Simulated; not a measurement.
# Bi2O9SrTa2, r2SCAN: a self-consistent calculation at fixed positions

Program: an electronic-structure code (development build), plane waves with its own PAW datasets. The cell is strained, with displaced atoms. It was generated, and needn't be a real material.

## Input

Lengths are in Å, energies in eV and positions fractional. Keys for the starting density, mixing and convergence are left out.

```yaml
crystal:
  lattice:
    - [-2.13311056, 2.05473863, 12.75770888]
    - [1.96062633, -1.96199184, 12.7162817]
    - [2.07448295, 1.90336424, -12.7432225]
  atoms:
    - { symbol: Bi, position: [0.19617265, 0.19026258, 0.9862457] }
    - { symbol: Bi, position: [0.79809378, 0.79816816, 0.99631125] }
    - { symbol: O, position: [0.49290009, 0.51543102, 0.00928661] }
    - { symbol: O, position: [0.34804101, 0.35094602, 0.00088588] }
    - { symbol: O, position: [0.64330373, 0.64819671, 0.98943274] }
    - { symbol: Sr, position: [0.99673605, 0.01266577, 0.00926813] }
    - { symbol: O, position: [0.74417365, 0.24423241, 0.49428068] }
    - { symbol: O, position: [0.24351133, 0.74642373, 0.49443672] }
    - { symbol: O, position: [0.58443824, 0.07925676, 0.515124] }
    - { symbol: O, position: [0.07034488, 0.5728573, 0.49042877] }
    - { symbol: O, position: [0.42135657, 0.91845421, 0.49298921] }
    - { symbol: O, position: [0.92193038, 0.41440087, 0.48708343] }
    - { symbol: Ta, position: [0.41339608, 0.41586268, 0.00194408] }
    - { symbol: Ta, position: [0.58002316, 0.58391833, 0.99075005] }
kpoints:
  mp_grid: { grid: [5, 5, 6], shift: [0.5, 0.0, 0.5] }
magnetization:
  spin_polarized: false
scf:
  occupations: { method: fermi_dirac, width: 0.0222 }
  lower_state_search: "off"
hamiltonian:
  pseudopotentials: { kind: paw }
  xc: r2scan
basis:
  ecutwfc: 500
```

## Result

- Free energy: -53392.5253 eV per cell, -3813.7518 eV per atom (its zero depends on the PAW datasets)
- Energy extrapolated to zero smearing: -53392.5249 eV per cell
- Valence electrons: 120
- k-points at the start of the run: 75
- Spin: not polarised

Electrons near each atom are the smooth valence density's integral over a sphere (radii in Å: Bi 1.40, O 0.95, Sr 1.40, Ta 1.40). The spheres may overlap, only waves up to 11 Å⁻¹ are summed, and the values aren't ionic charges.

| Atom | Electrons |
|---|---|
| Bi 1 | 12.47 |
| Bi 2 | 12.40 |
| O 3 | 5.72 |
| O 4 | 5.95 |
| O 5 | 5.96 |
| Sr 6 | 8.01 |
| O 7 | 5.64 |
| O 8 | 5.64 |
| O 9 | 5.78 |
| O 10 | 5.81 |
| O 11 | 5.78 |
| O 12 | 5.81 |
| Ta 13 | 12.47 |
| Ta 14 | 12.46 |

Long-wave Fourier components of the smooth valence density, as the integral over the cell of the density times exp(-iG·r), in electrons:

| h k l | d, Å | Re | Im |
|---|---|---|---|
| 1 1 -1 | 12.736 | 2.11 | -0.32 |
| 2 2 -2 | 6.368 | 4.23 | 0.81 |
| 3 3 -3 | 4.245 | -21.2 | -1.15 |
| 1 0 -1 | 3.992 | -13.5 | 0.29 |
| 0 1 0 | 3.976 | -13.1 | -0.07 |
| 1 0 0 | 3.914 | -13.2 | -0.07 |
| 0 1 -1 | 3.906 | -13.3 | -0.16 |
| 2 1 -2 | 3.662 | -3.04 | 0.51 |
| 1 2 -1 | 3.625 | -4.45 | -0.53 |
| 2 1 -1 | 3.596 | -3.74 | -0.12 |
| 1 2 -2 | 3.577 | -3.75 | -0.12 |
| 4 4 -4 | 3.184 | -11.5 | 1.11 |
| 3 2 -3 | 3.183 | 28.9 | -1.48 |
| 2 3 -2 | 3.142 | 28.6 | 0.51 |

This state isn't known to be the ground state.
